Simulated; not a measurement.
# O6Si2Nd2, revPBE: a self-consistent calculation at fixed positions

Program: an electronic-structure code (development build), plane waves with its own PAW datasets. The cell is a known structure type with other elements put in, at an estimated volume. It was generated, and needn't be a real material.

## Input

Lengths are in Å, energies in eV and positions fractional. Keys for the starting density, mixing and convergence are left out.

```yaml
crystal:
  lattice:
    - [6.5391959, 0.0, 0.0]
    - [0.0, 5.23712499, 0.0]
    - [-1.32463038, 0.0, 4.10358222]
  atoms:
    - { symbol: O, position: [0.38, 0.25, 0.319] }
    - { symbol: O, position: [0.62, 0.75, 0.681] }
    - { symbol: Si, position: [0.257, 0.25, 0.002] }
    - { symbol: Si, position: [0.743, 0.75, 0.998] }
    - { symbol: Nd, position: [0.776, 0.25, 0.62] }
    - { symbol: Nd, position: [0.224, 0.75, 0.38] }
    - { symbol: O, position: [0.174, 0.02, 0.839] }
    - { symbol: O, position: [0.826, 0.52, 0.161] }
    - { symbol: O, position: [0.826, 0.98, 0.161] }
    - { symbol: O, position: [0.174, 0.48, 0.839] }
kpoints:
  mp_grid: { grid: [3, 4, 5], shift: [0.5, 0.5, 0.5] }
magnetization:
  spin_polarized: false
scf:
  occupations: { method: fermi_dirac }
  lower_state_search: "off"
hamiltonian:
  pseudopotentials: { kind: paw }
  xc: revpbe
basis:
  ecutwfc: 420
```

## Result

- Free energy: -19363.6488 eV per cell, -1936.3649 eV per atom (its zero depends on the PAW datasets)
- Energy extrapolated to zero smearing: -19362.9869 eV per cell
- Valence electrons: 72
- k-points at the start of the run: 16
- Spin: not polarised

Electrons near each atom are the smooth valence density's integral over a sphere (radii in Å: O 0.95, Si 1.40, Nd 1.40). The spheres may overlap, only waves up to 11 Å⁻¹ are summed, and the values aren't ionic charges.

| Atom | Electrons |
|---|---|
| O 1 | 6.04 |
| O 2 | 6.04 |
| Si 3 | 10.11 |
| Si 4 | 10.11 |
| Nd 5 | 11.51 |
| Nd 6 | 11.51 |
| O 7 | 6.00 |
| O 8 | 6.00 |
| O 9 | 6.00 |
| O 10 | 6.00 |

Long-wave Fourier components of the smooth valence density, as its integral over the cell times exp(-iG·r), in electrons:

| h k l | d, Å | Re | Im |
|---|---|---|---|
| 1 0 0 | 6.223 | 5.62 | 0.00 |
| 0 0 1 | 4.104 | -2.56 | 0.00 |
| 1 0 -1 | 4.044 | 8.85 | 0.00 |
| 1 1 0 | 4.007 | 4.36 | 0.00 |
| 1 -1 0 | 4.007 | -4.36 | 0.00 |
| 0 1 1 | 3.230 | 3.28 | 0.00 |
| 0 1 -1 | 3.230 | -3.28 | 0.00 |
| 1 1 -1 | 3.201 | -19.9 | 0.00 |
| 1 -1 -1 | 3.201 | 19.9 | 0.00 |
| 2 0 0 | 3.111 | -25.7 | 0.00 |
| 1 0 1 | 3.025 | 4.65 | 0.00 |
| 2 0 -1 | 2.954 | -16.7 | 0.00 |
| 2 1 0 | 2.675 | 10.5 | 0.00 |
| 2 -1 0 | 2.675 | -10.5 | 0.00 |

This state isn't known to be the ground state.
